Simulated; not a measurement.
# Rb2Nb2O6, PBE: a self-consistent calculation at fixed positions

Program: an electronic-structure code (development build), plane waves with its own PAW datasets. The cell is strained, with displaced atoms. It was generated, and needn't be a real material.

## Input

Lengths are in Å, energies in eV and positions fractional. Keys for the starting density, mixing and convergence are left out.

```yaml
crystal:
  lattice:
    - [-4.038737, -2.969179, -2.971467]
    - [-0.004715, -2.969341, 2.97805]
    - [-4.109581, 3.01131, 3.026133]
  atoms:
    - { symbol: Rb, position: [0.48618, 0.015019, 0.511178] }
    - { symbol: Rb, position: [0.987942, 0.029393, 0.012859] }
    - { symbol: Nb, position: [0.49227, 0.507973, 0.996444] }
    - { symbol: Nb, position: [0.999086, 0.507193, 0.501682] }
    - { symbol: O, position: [0.229019, 0.548973, 0.773958] }
    - { symbol: O, position: [0.726623, 0.543222, 0.277604] }
    - { symbol: O, position: [0.47767, 0.045856, 0.016998] }
    - { symbol: O, position: [0.981796, 0.065939, 0.517029] }
    - { symbol: O, position: [0.216875, 0.541716, 0.277449] }
    - { symbol: O, position: [0.718371, 0.546904, 0.786842] }
kpoints:
  mp_grid: { grid: [3, 4, 3], shift: [0.5, 0.0, 0.5] }
magnetization:
  spin_polarized: false
scf:
  occupations: { method: fermi_dirac }
  lower_state_search: "off"
hamiltonian:
  pseudopotentials: { kind: paw }
  xc: pbe
basis:
  ecutwfc: 420
```

## Result

- Free energy: -19053.3897 eV per cell, -1905.3390 eV per atom (its zero depends on the PAW datasets)
- Energy extrapolated to zero smearing: -19053.3897 eV per cell
- Valence electrons: 80
- k-points at the start of the run: 19
- Spin: not polarised

Electrons near each atom are the smooth valence density's integral over a sphere (radii in Å: Rb 1.40, Nb 1.40, O 0.95). The spheres may overlap, only waves up to 11 Å⁻¹ are summed, and the values aren't ionic charges.

| Atom | Electrons |
|---|---|
| Rb 1 | 7.54 |
| Rb 2 | 7.54 |
| Nb 3 | 11.76 |
| Nb 4 | 11.84 |
| O 5 | 5.71 |
| O 6 | 5.68 |
| O 7 | 5.67 |
| O 8 | 5.71 |
| O 9 | 5.70 |
| O 10 | 5.71 |

Long-wave Fourier components of the smooth valence density, as the integral over the cell of the density times exp(-iG·r), in electrons:

| h k l | d, Å | Re | Im |
|---|---|---|---|
| 0 0 1 | 5.921 | 0.20 | 0.19 |
| 1 0 0 | 5.823 | -0.01 | -0.66 |
| 1 0 -1 | 4.234 | -16.6 | 0.14 |
| 0 1 0 | 4.205 | -16.2 | 1.40 |
| 1 0 1 | 4.074 | -16.0 | -0.98 |
| 0 1 1 | 3.434 | -0.26 | 0.12 |
| 0 1 -1 | 3.423 | 0.32 | 0.46 |
| 1 -1 0 | 3.410 | -0.35 | 1.18 |
| 1 1 0 | 3.409 | -0.17 | -0.97 |
| 1 -1 -1 | 2.988 | 14.2 | -2.48 |
| 1 1 -1 | 2.980 | 12.5 | -0.21 |
| 0 0 2 | 2.961 | 13.2 | 3.53 |
| 1 1 1 | 2.929 | 12.6 | 2.04 |
| 1 -1 1 | 2.923 | 12.5 | -0.99 |

This state isn't known to be the ground state.
